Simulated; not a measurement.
# TlAlF4Fe, PBE: a self-consistent calculation at fixed positions

Program: an electronic-structure code (development build), plane waves with its own PAW datasets. The cell is a crystal's, with a point defect. It was generated, and needn't be a real material.

## Input

Lengths are in Å, energies in eV and positions fractional. Keys for the starting density, mixing and convergence are left out.

```yaml
crystal:
  lattice:
    - [3.811984, 0.003738, -0.001969]
    - [0.003738, 3.801716, -0.002557]
    - [-0.003465, -0.004499, 6.705299]
  atoms:
    - { symbol: Tl, position: [0.498254, 0.495852, 0.508607] }
    - { symbol: Al, position: [0.009677, 0.010421, 0.989387] }
    - { symbol: F, position: [0.489693, 0.000707, 0.007317] }
    - { symbol: F, position: [0.98293, 0.485488, 0.004094] }
    - { symbol: F, position: [0.001766, 0.996221, 0.276957] }
    - { symbol: F, position: [0.002324, 0.996124, 0.730232] }
    - { symbol: Fe, position: [0.574728, 0.482708, 0.943936] }
kpoints:
  mp_grid: { grid: [5, 5, 3], shift: [0.5, 0.0, 0.0] }
magnetization:
  spin_polarized: false
scf:
  occupations: { method: gaussian, width: 0.0755 }
  lower_state_search: "off"
hamiltonian:
  pseudopotentials: { kind: paw }
  xc: pbe
basis:
  ecutwfc: 420
```

## Result

- Free energy: -19692.9542 eV per cell, -2813.2792 eV per atom (its zero depends on the PAW datasets)
- Energy extrapolated to zero smearing: -19692.9487 eV per cell
- Valence electrons: 60
- k-points at the start of the run: 38
- Spin: not polarised

Electrons near each atom are the smooth valence density's integral over a sphere (radii in Å: Tl 1.40, Al 1.40, F 0.96, Fe 1.40). The spheres may overlap, only waves up to 11 Å⁻¹ are summed, and the values aren't ionic charges.

| Atom | Electrons |
|---|---|
| Tl 1 | 11.15 |
| Al 2 | 4.00 |
| F 3 | 6.84 |
| F 4 | 7.00 |
| F 5 | 6.69 |
| F 6 | 6.74 |
| Fe 7 | 17.18 |

Long-wave Fourier components of the smooth valence density, as its integral over the cell times exp(-iG·r), in electrons:

| h k l | d, Å | Re | Im |
|---|---|---|---|
| 0 0 1 | 6.705 | 15.9 | 5.39 |
| 1 0 0 | 3.812 | -7.20 | 5.84 |
| 0 1 0 | 3.802 | -8.43 | -1.99 |
| 0 0 2 | 3.353 | 17.4 | 6.84 |
| 1 0 -1 | 3.315 | -1.76 | 9.51 |
| 1 0 1 | 3.312 | -5.64 | 1.50 |
| 0 1 -1 | 3.309 | -5.29 | 2.96 |
| 0 1 1 | 3.305 | -4.35 | -6.34 |
| 1 1 0 | 2.695 | 16.9 | -4.91 |
| 1 -1 0 | 2.689 | 15.7 | -6.89 |
| 1 0 -2 | 2.519 | -18.7 | 8.48 |
| 1 0 2 | 2.516 | -24.9 | -0.87 |
| 0 1 -2 | 2.516 | -23.3 | 4.02 |
| 0 1 2 | 2.513 | -21.9 | -7.46 |

This state isn't known to be the ground state.
